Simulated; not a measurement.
# O4Se3STiGd4, r2SCAN: a self-consistent calculation at fixed positions

Program: an electronic-structure code (development build), plane waves with its own PAW datasets. The cell is a crystal's, with a point defect. It was generated, and needn't be a real material.

## Input

Lengths are in Å, energies in eV and positions fractional. Keys for the starting density, mixing and convergence are left out.

```yaml
crystal:
  lattice:
    - [-0.003685, 3.750352, 0.020501]
    - [7.797773, -1.88291, 0.042147]
    - [-3.437534, 1.831831, -8.551536]
  atoms:
    - { symbol: O, position: [0.318891, 0.024713, 0.405211] }
    - { symbol: O, position: [0.681448, 0.962495, 0.606349] }
    - { symbol: Se, position: [0.652742, 0.222182, 0.973176] }
    - { symbol: Se, position: [0.417198, 0.757059, 0.016816] }
    - { symbol: S, position: [0.108801, 0.605151, 0.381525] }
    - { symbol: Se, position: [0.882435, 0.391926, 0.634403] }
    - { symbol: Ti, position: [0.008194, 0.979293, 0.998896] }
    - { symbol: Gd, position: [0.461431, 0.292389, 0.352896] }
    - { symbol: Gd, position: [0.533602, 0.714253, 0.662714] }
    - { symbol: O, position: [0.941741, 0.1411, 0.207756] }
    - { symbol: O, position: [0.027867, 0.896649, 0.776387] }
    - { symbol: Gd, position: [0.797615, 0.88404, 0.305939] }
    - { symbol: Gd, position: [0.210329, 0.133979, 0.683677] }
kpoints:
  mp_grid: { grid: [5, 3, 2], shift: [0.5, 0.5, 0.0] }
magnetization:
  spin_polarized: false
scf:
  occupations: { method: fermi_dirac }
  lower_state_search: standard
hamiltonian:
  pseudopotentials: { kind: paw }
  xc: r2scan
basis:
  ecutwfc: 500
```

## Result

- Free energy: -59495.4160 eV per cell, -4576.5705 eV per atom (its zero depends on the PAW datasets)
- Energy extrapolated to zero smearing: -59495.0857 eV per cell
- Valence electrons: 162
- k-points at the start of the run: 16
- Spin: not polarised

Electrons near each atom are the smooth valence density's integral over a sphere (radii in Å: O 0.95, Se 1.40, S 1.32, Ti 1.40, Gd 1.40). The spheres may overlap, only waves up to 11 Å⁻¹ are summed, and the values aren't ionic charges.

| Atom | Electrons |
|---|---|
| O 1 | 5.77 |
| O 2 | 5.74 |
| Se 3 | 15.03 |
| Se 4 | 15.13 |
| S 5 | 5.29 |
| Se 6 | 15.17 |
| Ti 7 | 11.35 |
| Gd 8 | 15.79 |
| Gd 9 | 15.86 |
| O 10 | 5.76 |
| O 11 | 5.77 |
| Gd 12 | 15.85 |
| Gd 13 | 15.87 |

Long-wave Fourier components of the smooth valence density, as its integral over the cell times exp(-iG·r), in electrons:

| h k l | d, Å | Re | Im |
|---|---|---|---|
| 0 0 1 | 8.538 | -10.8 | 9.64 |
| 0 1 0 | 7.215 | 32.4 | -6.18 |
| 0 1 -1 | 6.962 | 13.5 | 12.0 |
| 0 1 1 | 4.703 | 10.4 | 1.43 |
| 0 1 -2 | 4.495 | -8.48 | -5.38 |
| 0 0 2 | 4.269 | -2.11 | -8.73 |
| 0 2 -1 | 3.894 | -23.6 | -7.21 |
| 1 0 0 | 3.624 | -9.19 | 9.94 |
| 1 -1 1 | 3.618 | -11.6 | -0.42 |
| 0 2 0 | 3.608 | -23.6 | 9.16 |
| 1 -1 0 | 3.495 | 8.92 | 5.24 |
| 0 2 -2 | 3.481 | 5.34 | -2.90 |
| 1 0 1 | 3.472 | 2.86 | 5.01 |
| 1 0 -1 | 3.215 | -4.78 | -2.66 |

This state isn't known to be the ground state.
